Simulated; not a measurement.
# B4Si2W, a composed functional: a self-consistent calculation at fixed positions

Program: an electronic-structure code (development build), plane waves with its own PAW datasets. The cell is a stack of two films. It was generated, and needn't be a real material.

## Input

Lengths are in Å, energies in eV and positions fractional. Keys for the starting density, mixing and convergence are left out.

```yaml
crystal:
  lattice:
    - [2.761837, -0.003171, 0.020892]
    - [0.837918, -3.767059, -0.00986]
    - [0.055184, 0.029753, 7.090988]
  atoms:
    - { symbol: B, position: [0.336405, 0.929162, 0.058135] }
    - { symbol: B, position: [0.797205, 0.940593, 0.247796] }
    - { symbol: B, position: [0.810725, 0.449054, 0.112663] }
    - { symbol: B, position: [0.317068, 0.452704, 0.308629] }
    - { symbol: Si, position: [0.474237, 0.225857, 0.711139] }
    - { symbol: Si, position: [0.7074, 0.672465, 0.887913] }
    - { symbol: W, position: [0.158095, 0.791822, 0.502147] }
kpoints:
  mp_grid: { grid: [7, 5, 3], shift: [0.5, 0.5, 0.0] }
magnetization:
  spin_polarized: false
scf:
  occupations: { method: fermi_dirac }
  lower_state_search: "off"
hamiltonian:
  pseudopotentials: { kind: paw }
  xc: { exchange: b88, correlation: pbe }
basis:
  ecutwfc: 420
```

## Result

- Free energy: -12315.6566 eV per cell, -1759.3795 eV per atom (its zero depends on the PAW datasets)
- Energy extrapolated to zero smearing: -12315.6102 eV per cell
- Valence electrons: 34
- k-points at the start of the run: 53
- Spin: not polarised

Electrons near each atom are the smooth valence density's integral over a sphere (radii in Å: B 1.15, Si 1.40, W 1.40). The spheres may overlap, only waves up to 11 Å⁻¹ are summed, and the values aren't ionic charges.

| Atom | Electrons |
|---|---|
| B 1 | 3.09 |
| B 2 | 3.01 |
| B 3 | 3.03 |
| B 4 | 3.16 |
| Si 5 | 3.71 |
| Si 6 | 4.43 |
| W 7 | 13.03 |

Long-wave Fourier components of the smooth valence density, as its integral over the cell times exp(-iG·r), in electrons:

| h k l | d, Å | Re | Im |
|---|---|---|---|
| 0 0 1 | 7.090 | -7.17 | -2.32 |
| 0 1 0 | 3.766 | 1.62 | 9.08 |
| 0 0 2 | 3.545 | 6.27 | -1.01 |
| 0 1 -1 | 3.338 | -2.49 | -6.49 |
| 0 1 1 | 3.314 | -1.33 | -5.93 |
| 1 0 0 | 2.695 | 2.19 | -4.64 |
| 0 1 -2 | 2.592 | 2.28 | 7.54 |
| 0 1 2 | 2.570 | 1.11 | 5.85 |
| 1 0 1 | 2.533 | -3.15 | 5.08 |
| 1 0 -1 | 2.505 | -3.47 | 6.21 |
| 1 1 0 | 2.461 | 4.83 | 1.81 |
| 0 0 3 | 2.363 | -4.32 | -0.04 |
| 1 1 1 | 2.332 | -4.70 | -3.95 |
| 1 1 -1 | 2.317 | -5.93 | -3.50 |

This state isn't known to be the ground state.
